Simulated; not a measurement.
# Ga10Ti4, PBE: a self-consistent calculation at fixed positions

Program: an electronic-structure code (development build), plane waves with its own PAW datasets. The cell is a known structure type with other elements put in, at an estimated volume. It was generated, and needn't be a real material.

## Input

Lengths are in Å, energies in eV and positions fractional. Keys for the starting density, mixing and convergence are left out.

```yaml
crystal:
  lattice:
    - [9.136909, 0.0, 0.0]
    - [0.0, 9.136909, 0.0]
    - [0.0, 0.0, 2.738013]
  atoms:
    - { symbol: Ga, position: [0.0, 0.5, 0.0], spin: 0.6 }
    - { symbol: Ga, position: [0.5, 0.0, 0.0], spin: 0.6 }
    - { symbol: Ti, position: [0.17917, 0.67917, 0.5], spin: 0.96 }
    - { symbol: Ti, position: [0.32083, 0.17917, 0.5], spin: -0.96 }
    - { symbol: Ti, position: [0.82083, 0.32083, 0.5], spin: -0.96 }
    - { symbol: Ti, position: [0.67917, 0.82083, 0.5], spin: -0.96 }
    - { symbol: Ga, position: [0.06336, 0.20674, 0.0], spin: 0.6 }
    - { symbol: Ga, position: [0.79326, 0.06336, 0.0], spin: 0.6 }
    - { symbol: Ga, position: [0.93664, 0.79326, 0.0], spin: 0.6 }
    - { symbol: Ga, position: [0.20674, 0.93664, 0.0], spin: 0.6 }
    - { symbol: Ga, position: [0.56336, 0.29326, 0.0], spin: 0.6 }
    - { symbol: Ga, position: [0.29326, 0.43664, 0.0], spin: 0.6 }
    - { symbol: Ga, position: [0.43664, 0.70674, 0.0], spin: 0.6 }
    - { symbol: Ga, position: [0.70674, 0.56336, 0.0], spin: 0.6 }
kpoints:
  mp_grid: { grid: [2, 2, 7], shift: [0.5, 0.5, 0.0] }
magnetization:
  spin_polarized: true
scf:
  occupations: { method: fermi_dirac, width: 0.0131 }
  lower_state_search: "off"
hamiltonian:
  pseudopotentials: { kind: paw }
  xc: pbe
basis:
  ecutwfc: 420
```

## Result

- Free energy: -47834.0144 eV per cell, -3416.7153 eV per atom (its zero depends on the PAW datasets)
- Valence electrons: 178
- Spin: collinear
- Total spin moment of the cell: about -0.3 μB

Electrons near each atom are the smooth valence density's integral over a sphere (radii in Å: Ga 1.40, Ti 1.40). The spheres may overlap, only waves up to 11 Å⁻¹ are summed, and the values aren't ionic charges. The spin moments are the program's own, from other spheres that don't overlap.

| Atom | Electrons | Spin moment, μB |
|---|---|---|
| Ga 1 | 12.30 | 0.00 |
| Ga 2 | 12.30 | 0.00 |
| Ti 3 | 11.05 | 0.00 |
| Ti 4 | 11.05 | -0.07 |
| Ti 5 | 11.05 | -0.12 |
| Ti 6 | 11.05 | -0.07 |
| Ga 7 | 12.13 | 0.00 |
| Ga 8 | 12.13 | 0.00 |
| Ga 9 | 12.13 | 0.00 |
| Ga 10 | 12.13 | 0.00 |
| Ga 11 | 12.13 | 0.00 |
| Ga 12 | 12.13 | 0.00 |
| Ga 13 | 12.13 | 0.00 |
| Ga 14 | 12.13 | 0.00 |

Long-wave Fourier components of the smooth valence density, as its integral over the cell times exp(-iG·r), in electrons:

| h k l | d, Å | Re | Im |
|---|---|---|---|
| 1 1 0 | 6.461 | -8.15 | 0.00 |
| 1 -1 0 | 6.461 | -8.15 | 0.00 |
| 0 2 0 | 4.569 | -8.94 | 0.00 |
| 2 0 0 | 4.569 | -8.94 | 0.00 |
| 1 2 0 | 4.086 | -4.79 | 0.00 |
| 1 -2 0 | 4.086 | 4.79 | 0.00 |
| 2 1 0 | 4.086 | 4.79 | 0.00 |
| 2 -1 0 | 4.086 | -4.79 | 0.00 |
| 2 2 0 | 3.230 | -14.0 | 0.00 |
| 2 -2 0 | 3.230 | -14.0 | 0.00 |
| 1 3 0 | 2.889 | -26.3 | 0.00 |
| 1 -3 0 | 2.889 | -26.3 | 0.00 |
| 3 1 0 | 2.889 | -26.3 | 0.00 |
| 3 -1 0 | 2.889 | -26.3 | 0.00 |

This state isn't known to be the ground state.
